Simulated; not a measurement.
# AgMgAs, PBE: a self-consistent calculation at fixed positions

Program: an electronic-structure code (development build), plane waves with its own PAW datasets. The cell matches entry 1509198 of the Crystallography Open Database, at 1.042 times its volume per atom.

## Input

Lengths are in Å, energies in eV and positions fractional. Keys for the starting density, mixing and convergence are left out.

```yaml
crystal:
  lattice:
    - [0.0, 3.162646, 3.162646]
    - [3.162646, 0.0, 3.162646]
    - [3.162646, 3.162646, 0.0]
  atoms:
    - { symbol: Ag, position: [0.25, 0.25, 0.25] }
    - { symbol: Mg, position: [0.0, 0.0, 0.0] }
    - { symbol: As, position: [0.5, 0.5, 0.5] }
kpoints:
  mp_grid: { grid: [5, 5, 5], shift: [0.0, 0.0, 0.0] }
magnetization:
  spin_polarized: false
scf:
  occupations: { method: fermi_dirac }
  lower_state_search: "off"
hamiltonian:
  pseudopotentials: { kind: paw }
  xc: pbe
basis:
  ecutwfc: 420
```

## Result

- Free energy: -14371.1056 eV per cell, -4790.3685 eV per atom (its zero depends on the PAW datasets)
- Energy extrapolated to zero smearing: -14371.0949 eV per cell
- Valence electrons: 44
- k-points at the start of the run: 10
- Spin: not polarised

Electrons near each atom are the smooth valence density's integral over a sphere (radii in Å: Ag 1.40, Mg 1.40, As 1.40). The spheres may overlap, only waves up to 11 Å⁻¹ are summed, and the values aren't ionic charges.

| Atom | Electrons |
|---|---|
| Ag 1 | 18.21 |
| Mg 2 | 8.88 |
| As 3 | 14.00 |

Long-wave Fourier components of the smooth valence density, as its integral over the cell times exp(-iG·r), in electrons:

| h k l | d, Å | Re | Im |
|---|---|---|---|
| 0 0 1 | 3.652 | -3.66 | -14.3 |
| 0 1 0 | 3.652 | -3.66 | -14.3 |
| 1 0 0 | 3.652 | -3.66 | -14.3 |
| 1 1 1 | 3.652 | -3.66 | 14.3 |
| 0 1 1 | 3.163 | 4.51 | 0.00 |
| 1 0 1 | 3.163 | 4.51 | 0.00 |
| 1 1 0 | 3.163 | 4.51 | 0.00 |
| 0 1 -1 | 2.236 | 23.6 | 0.00 |
| 1 0 -1 | 2.236 | 23.6 | 0.00 |
| 1 1 2 | 2.236 | 23.6 | 0.00 |
| 1 2 1 | 2.236 | 23.6 | 0.00 |
| 1 -1 0 | 2.236 | 23.6 | 0.00 |
| 2 1 1 | 2.236 | 23.6 | 0.00 |
| 1 1 -1 | 1.907 | -1.18 | -7.73 |

This state isn't known to be the ground state.
